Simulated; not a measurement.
# Ni5Te, r2SCAN: a self-consistent calculation at fixed positions

Program: an electronic-structure code (development build), plane waves with its own PAW datasets. The cell is a known structure type with other elements put in, at an estimated volume. It was generated, and needn't be a real material.

## Input

Lengths are in Å, energies in eV and positions fractional. Keys for the starting density, mixing and convergence are left out.

```yaml
crystal:
  lattice:
    - [4.945021, 0.0, 0.0]
    - [-2.47251, 4.282517, 0.0]
    - [0.0, 0.0, 4.036206]
  atoms:
    - { symbol: Ni, position: [0.5, 0.0, 0.5] }
    - { symbol: Ni, position: [0.5, 0.5, 0.5] }
    - { symbol: Ni, position: [0.0, 0.5, 0.5] }
    - { symbol: Te, position: [0.0, 0.0, 0.0] }
    - { symbol: Ni, position: [0.3333, 0.6667, 0.0] }
    - { symbol: Ni, position: [0.6666, 0.3333, 0.0] }
kpoints:
  mp_grid: { grid: [4, 4, 5], shift: [0.0, 0.0, 0.5] }
magnetization:
  spin_polarized: false
scf:
  occupations: { method: fermi_dirac }
  lower_state_search: "off"
hamiltonian:
  pseudopotentials: { kind: paw }
  xc: r2scan
basis:
  ecutwfc: 500
```

## Result

- Free energy: -36219.0542 eV per cell, -6036.5090 eV per atom (its zero depends on the PAW datasets)
- Energy extrapolated to zero smearing: -36218.8961 eV per cell
- Valence electrons: 106
- k-points at the start of the run: 21
- Spin: not polarised

Electrons near each atom are the smooth valence density's integral over a sphere (radii in Å: Ni 1.38, Te 1.40). The spheres may overlap, only waves up to 11 Å⁻¹ are summed, and the values aren't ionic charges.

| Atom | Electrons |
|---|---|
| Ni 1 | 17.79 |
| Ni 2 | 17.79 |
| Ni 3 | 17.79 |
| Te 4 | 13.83 |
| Ni 5 | 17.77 |
| Ni 6 | 17.77 |

Long-wave Fourier components of the smooth valence density, as its integral over the cell times exp(-iG·r), in electrons:

| h k l | d, Å | Re | Im |
|---|---|---|---|
| 0 1 0 | 4.282 | -19.2 | 0.00 |
| 1 -1 0 | 4.282 | -19.2 | 0.00 |
| 1 0 0 | 4.282 | -19.2 | 0.00 |
| 0 0 1 | 4.036 | -3.80 | 0.00 |
| 0 1 1 | 2.937 | 9.14 | 0.00 |
| 0 1 -1 | 2.937 | 9.14 | 0.00 |
| 1 0 1 | 2.937 | 9.13 | 0.00 |
| 1 0 -1 | 2.937 | 9.13 | 0.00 |
| 1 -1 1 | 2.937 | 9.13 | 0.00 |
| 1 -1 -1 | 2.937 | 9.13 | 0.00 |
| 1 1 0 | 2.473 | 20.0 | 0.01 |
| 1 -2 0 | 2.473 | 20.0 | 0.01 |
| 2 -1 0 | 2.473 | 20.0 | 0.02 |
| 0 2 0 | 2.141 | 28.6 | 0.00 |

This state isn't known to be the ground state.
